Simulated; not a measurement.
# V5In8O, PBE: a self-consistent calculation at fixed positions

Program: an electronic-structure code (development build), plane waves with its own PAW datasets. The cell is a known structure type with other elements put in, then strained and with its atoms displaced. It was generated, and needn't be a real material.

## Input

Lengths are in Å, energies in eV and positions fractional. Keys for the starting density, mixing and convergence are left out.

```yaml
crystal:
  lattice:
    - [-0.008476, 3.42604, 0.021467]
    - [9.163106, -1.735465, 0.019464]
    - [2.125811, -0.058787, -8.743778]
  atoms:
    - { symbol: V, position: [0.511818, 0.011009, 0.507589] }
    - { symbol: In, position: [0.236234, 0.50281, 0.665577] }
    - { symbol: In, position: [0.781282, 0.468831, 0.342996] }
    - { symbol: In, position: [0.599963, 0.161004, 0.689195] }
    - { symbol: In, position: [0.446533, 0.832792, 0.298392] }
    - { symbol: V, position: [0.128775, 0.282173, 0.515036] }
    - { symbol: V, position: [0.825836, 0.708204, 0.521062] }
    - { symbol: O, position: [0.997692, 0.000217, 0.979846] }
    - { symbol: In, position: [0.684231, 0.331734, 0.00099] }
    - { symbol: In, position: [0.387304, 0.682473, 0.007255] }
    - { symbol: V, position: [0.780818, 0.563607, 0.846449] }
    - { symbol: V, position: [0.17456, 0.411464, 0.14714] }
    - { symbol: In, position: [0.920061, 0.858445, 0.68318] }
    - { symbol: In, position: [0.079736, 0.140875, 0.319881] }
kpoints:
  mp_grid: { grid: [5, 2, 2], shift: [0.5, 0.0, 0.5] }
magnetization:
  spin_polarized: false
scf:
  occupations: { method: fermi_dirac }
  lower_state_search: "off"
hamiltonian:
  pseudopotentials: { kind: paw }
  xc: pbe
basis:
  ecutwfc: 420
```

## Result

- Free energy: -59892.9560 eV per cell, -4278.0683 eV per atom (its zero depends on the PAW datasets)
- Energy extrapolated to zero smearing: -59892.6506 eV per cell
- Valence electrons: 175
- k-points at the start of the run: 10
- Spin: not polarised

Electrons near each atom are the smooth valence density's integral over a sphere (radii in Å: V 1.40, In 1.40, O 0.95). The spheres may overlap, only waves up to 11 Å⁻¹ are summed, and the values aren't ionic charges.

| Atom | Electrons |
|---|---|
| V 1 | 12.60 |
| In 2 | 11.83 |
| In 3 | 11.75 |
| In 4 | 11.78 |
| In 5 | 11.47 |
| V 6 | 12.59 |
| V 7 | 12.42 |
| O 8 | 5.26 |
| In 9 | 11.93 |
| In 10 | 11.56 |
| V 11 | 12.59 |
| V 12 | 12.66 |
| In 13 | 11.89 |
| In 14 | 11.82 |

Long-wave Fourier components of the smooth valence density, as its integral over the cell times exp(-iG·r), in electrons:

| h k l | d, Å | Re | Im |
|---|---|---|---|
| 0 1 0 | 8.907 | -16.4 | -4.14 |
| 0 0 1 | 8.750 | -23.1 | 3.90 |
| 0 1 1 | 7.127 | -29.9 | 1.98 |
| 0 1 -1 | 5.621 | -11.9 | 2.40 |
| 0 2 0 | 4.453 | 3.23 | 3.38 |
| 0 2 1 | 4.405 | 19.6 | 7.25 |
| 0 0 2 | 4.375 | 12.4 | -6.15 |
| 0 1 2 | 4.348 | -4.07 | -0.72 |
| 0 2 -1 | 3.641 | -10.6 | 0.66 |
| 0 1 -2 | 3.608 | 5.68 | -1.57 |
| 0 2 2 | 3.564 | -1.38 | 3.67 |
| 1 -1 0 | 3.365 | 0.34 | 5.92 |
| 1 0 0 | 3.363 | 4.92 | 7.30 |
| 1 -1 -1 | 3.202 | -17.6 | -3.46 |

This state isn't known to be the ground state.
